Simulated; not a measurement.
# DyRu3B2, PBE: a self-consistent calculation at fixed positions

Program: an electronic-structure code (development build), plane waves with its own PAW datasets. The cell matches entry 1510662 of the Crystallography Open Database, at 0.990 times its volume per atom.

## Input

Lengths are in Å, energies in eV and positions fractional. Keys for the starting density, mixing and convergence are left out.

```yaml
crystal:
  lattice:
    - [5.466002, 0.0, 0.0]
    - [-2.733001, 4.733697, 0.0]
    - [0.0, 0.0, 3.000571]
  atoms:
    - { symbol: Dy, position: [0.0, 0.0, 0.0], spin: 5, spin_axis: [0.0, 0.0, 1.0] }
    - { symbol: Ru, position: [0.5, 0.0, 0.5], spin: -2, spin_axis: [0.0, 0.0, 1.0] }
    - { symbol: Ru, position: [0.5, 0.5, 0.5], spin: 2, spin_axis: [0.0, 0.0, 1.0] }
    - { symbol: Ru, position: [0.0, 0.5, 0.5], spin: -2, spin_axis: [0.0, 0.0, 1.0] }
    - { symbol: B, position: [0.3333, 0.6667, 0.0] }
    - { symbol: B, position: [0.6666, 0.3333, 0.0] }
kpoints:
  mp_grid: { grid: [4, 4, 6], shift: [0.0, 0.0, 0.5] }
magnetization:
  noncollinear: true
  spin_orbit: false
scf:
  occupations: { method: fermi_dirac }
hamiltonian:
  pseudopotentials: { kind: paw }
  xc: pbe
basis:
  ecutwfc: 420
```

## Result

- Free energy: -28555.9075 eV per cell, -4759.3179 eV per atom (its zero depends on the PAW datasets)
- Energy extrapolated to zero smearing: -28555.7830 eV per cell
- Valence electrons: 74
- k-points at the start of the run: 96 (the crystal's symmetry wasn't imposed)
- Spin: spinor wavefunctions
- Total spin moment of the cell: about (0.0, 0.0, 4.9) μB

Electrons near each atom are the smooth valence density's integral over a sphere (radii in Å: Dy 1.40, Ru 1.40, B 1.15). The spheres may overlap, only waves up to 11 Å⁻¹ are summed, and the values aren't ionic charges. The spin moments are the program's own, under a smooth weight round each atom that overlaps its neighbours', so an atom can show some of a neighbour's spin and they needn't add up to the total.

| Atom | Electrons | Spin moment (x, y, z), μB |
|---|---|---|
| Dy 1 | 17.91 | 0.00, 0.00, 4.66 |
| Ru 2 | 15.56 | 0.00, 0.00, 0.02 |
| Ru 3 | 15.56 | 0.00, 0.00, 0.01 |
| Ru 4 | 15.56 | 0.00, 0.00, 0.03 |
| B 5 | 3.21 | 0.00, 0.00, 0.00 |
| B 6 | 3.21 | 0.00, 0.00, 0.00 |

Long-wave Fourier components of the smooth valence density, as its integral over the cell times exp(-iG·r), in electrons:

| h k l | d, Å | Re | Im |
|---|---|---|---|
| 0 1 0 | 4.734 | 1.02 | 0.00 |
| 1 0 0 | 4.734 | 1.02 | 0.00 |
| 1 -1 0 | 4.734 | 1.02 | 0.00 |
| 0 0 1 | 3.001 | -13.6 | 0.00 |
| 1 1 0 | 2.733 | 5.06 | 0.00 |
| 1 -2 0 | 2.733 | 5.06 | 0.00 |
| 2 -1 0 | 2.733 | 5.06 | 0.00 |
| 0 1 1 | 2.534 | 18.0 | 0.00 |
| 0 1 -1 | 2.534 | 18.0 | 0.00 |
| 1 0 1 | 2.534 | 18.0 | 0.00 |
| 1 0 -1 | 2.534 | 18.0 | 0.00 |
| 1 -1 1 | 2.534 | 18.0 | 0.00 |
| 1 -1 -1 | 2.534 | 18.0 | 0.00 |
| 0 2 0 | 2.367 | 31.5 | 0.00 |

This state isn't known to be the ground state. An open f shell has many self-consistent states, and a run often ends in a higher one.
